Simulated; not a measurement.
# Mg8B8, r2SCAN: a self-consistent calculation at fixed positions

Program: an electronic-structure code (development build), plane waves with its own PAW datasets. The cell is a known structure type with other elements put in, then strained and with its atoms displaced. It was generated, and needn't be a real material.

## Input

Lengths are in Å, energies in eV and positions fractional. Keys for the starting density, mixing and convergence are left out.

```yaml
crystal:
  lattice:
    - [2.976707, 0.04645, 0.027587]
    - [1.393796, -6.109472, -0.047615]
    - [-0.092419, -0.101058, -10.155824]
  atoms:
    - { symbol: Mg, position: [0.463734, 0.00604, 0.00487] }
    - { symbol: Mg, position: [0.405948, 0.017099, 0.497679] }
    - { symbol: B, position: [0.072431, 0.702675, 0.899249] }
    - { symbol: B, position: [0.94549, 0.32782, 0.368089] }
    - { symbol: B, position: [0.842603, 0.312549, 0.139174] }
    - { symbol: B, position: [0.179772, 0.686023, 0.619512] }
    - { symbol: B, position: [0.392256, 0.27188, 0.748888] }
    - { symbol: B, position: [0.699942, 0.756791, 0.237441] }
    - { symbol: Mg, position: [0.026875, 0.958501, 0.744229] }
    - { symbol: Mg, position: [0.040138, 0.986487, 0.245375] }
    - { symbol: B, position: [0.667822, 0.698391, 0.722535] }
    - { symbol: B, position: [0.361293, 0.304599, 0.27097] }
    - { symbol: Mg, position: [0.1911, 0.587791, 0.407017] }
    - { symbol: Mg, position: [0.825662, 0.404952, 0.908255] }
    - { symbol: Mg, position: [0.882672, 0.405394, 0.595115] }
    - { symbol: Mg, position: [0.262835, 0.550186, 0.11463] }
kpoints:
  mp_grid: { grid: [6, 3, 2], shift: [0.5, 0.5, 0.5] }
magnetization:
  spin_polarized: false
scf:
  occupations: { method: fermi_dirac }
  lower_state_search: "off"
hamiltonian:
  pseudopotentials: { kind: paw }
  xc: r2scan
basis:
  ecutwfc: 500
```

## Result

- Free energy: -16649.9705 eV per cell, -1040.6232 eV per atom (its zero depends on the PAW datasets)
- Energy extrapolated to zero smearing: -16649.8789 eV per cell
- Valence electrons: 104
- k-points at the start of the run: 18
- Spin: not polarised

Electrons near each atom are the smooth valence density's integral over a sphere (radii in Å: Mg 1.40, B 1.15). The spheres may overlap, only waves up to 11 Å⁻¹ are summed, and the values aren't ionic charges.

| Atom | Electrons |
|---|---|
| Mg 1 | 8.97 |
| Mg 2 | 9.00 |
| B 3 | 2.58 |
| B 4 | 3.14 |
| B 5 | 2.85 |
| B 6 | 3.04 |
| B 7 | 2.57 |
| B 8 | 2.75 |
| Mg 9 | 9.68 |
| Mg 10 | 9.77 |
| B 11 | 2.96 |
| B 12 | 3.22 |
| Mg 13 | 9.72 |
| Mg 14 | 9.46 |
| Mg 15 | 9.66 |
| Mg 16 | 9.80 |

Long-wave Fourier components of the smooth valence density, as its integral over the cell times exp(-iG·r), in electrons:

| h k l | d, Å | Re | Im |
|---|---|---|---|
| 0 0 1 | 10.153 | -1.29 | -2.09 |
| 0 1 0 | 6.130 | -1.41 | -0.52 |
| 0 1 1 | 5.293 | 2.96 | 0.05 |
| 0 1 -1 | 5.203 | -2.09 | -1.96 |
| 0 0 2 | 5.077 | 2.19 | -2.90 |
| 0 1 2 | 3.948 | -7.12 | -4.02 |
| 0 1 -2 | 3.873 | -7.46 | -4.42 |
| 0 0 3 | 3.384 | -0.66 | 1.20 |
| 0 2 0 | 3.065 | 32.7 | 6.54 |
| 0 1 3 | 2.988 | 12.0 | -0.37 |
| 0 2 1 | 2.950 | -9.94 | -0.66 |
| 0 1 -3 | 2.939 | -8.55 | 0.80 |
| 0 2 -1 | 2.918 | 13.5 | 6.92 |
| 1 0 0 | 2.912 | 12.6 | -10.7 |

This state isn't known to be the ground state.
